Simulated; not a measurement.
# TlHgN3O6, r2SCAN with spin-orbit coupling: a self-consistent calculation at fixed positions

Program: an electronic-structure code (development build), plane waves with its own PAW datasets. The cell is strained, with displaced atoms. It was generated, and needn't be a real material.

## Input

Lengths are in Å, energies in eV and positions fractional. Keys for the starting density, mixing and convergence are left out.

```yaml
crystal:
  lattice:
    - [5.477164, 0.13901, 0.014982]
    - [0.13901, 5.790384, -0.096121]
    - [0.014982, -0.096121, 5.391171]
  atoms:
    - { symbol: Tl, position: [0.002866, 0.996833, 0.000443] }
    - { symbol: Hg, position: [0.483409, 0.492262, 0.496946] }
    - { symbol: "N", position: [0.99853, 0.505463, 0.491383] }
    - { symbol: "N", position: [0.497282, 0.98752, 0.487797] }
    - { symbol: "N", position: [0.503031, 0.503248, 0.001688] }
    - { symbol: O, position: [0.998318, 0.237669, 0.492012] }
    - { symbol: O, position: [0.006363, 0.760711, 0.504037] }
    - { symbol: O, position: [0.494464, 0.008033, 0.232415] }
    - { symbol: O, position: [0.503703, 0.006415, 0.757984] }
    - { symbol: O, position: [0.241089, 0.499445, 0.003349] }
    - { symbol: O, position: [0.759507, 0.506566, 0.991906] }
kpoints:
  mp_grid: { grid: [4, 3, 4], shift: [0.5, 0.5, 0.0] }
magnetization:
  noncollinear: true
  spin_orbit: true
scf:
  occupations: { method: fermi_dirac }
hamiltonian:
  pseudopotentials: { kind: paw_fr }
  xc: r2scan
basis:
  ecutwfc: 500
```

## Result

- Free energy: -29765.7054 eV per cell, -2705.9732 eV per atom (its zero depends on the PAW datasets)
- Energy extrapolated to zero smearing: -29765.4717 eV per cell
- Valence electrons: 84
- k-points at the start of the run: 24
- Spin: spinor wavefunctions, with every site's spin moment under 0.01 μB

Electrons near each atom are the smooth valence density's integral over a sphere (radii in Å: Tl 1.40, Hg 1.40, N 1.02, O 0.95). The spheres may overlap, only waves up to 11 Å⁻¹ are summed, and the values aren't ionic charges.

| Atom | Electrons |
|---|---|
| Tl 1 | 11.07 |
| Hg 2 | 18.43 |
| N 3 | 4.66 |
| N 4 | 4.95 |
| N 5 | 4.97 |
| O 6 | 5.40 |
| O 7 | 5.46 |
| O 8 | 5.57 |
| O 9 | 5.47 |
| O 10 | 5.49 |
| O 11 | 5.52 |

Long-wave Fourier components of the smooth valence density, as its integral over the cell times exp(-iG·r), in electrons:

| h k l | d, Å | Re | Im |
|---|---|---|---|
| 0 1 0 | 5.782 | -10.3 | -0.34 |
| 1 0 0 | 5.472 | -10.1 | -2.13 |
| 0 0 1 | 5.389 | -10.2 | -0.89 |
| 1 1 0 | 4.077 | 10.4 | 2.25 |
| 0 1 -1 | 4.012 | 10.8 | 0.49 |
| 1 -1 0 | 3.880 | 10.1 | 0.11 |
| 0 1 1 | 3.876 | 9.68 | 0.79 |
| 1 0 1 | 3.853 | 8.87 | 1.81 |
| 1 0 -1 | 3.827 | 10.1 | 1.37 |
| 1 1 -1 | 3.282 | 2.02 | -1.82 |
| 1 1 1 | 3.221 | 1.50 | -1.65 |
| 1 -1 1 | 3.191 | 2.81 | -1.10 |
| 1 -1 -1 | 3.108 | 1.95 | -1.21 |
| 0 2 0 | 2.891 | 35.7 | 0.52 |

A later search on this cell and these settings reached a lower state, so the state above isn't the ground state.
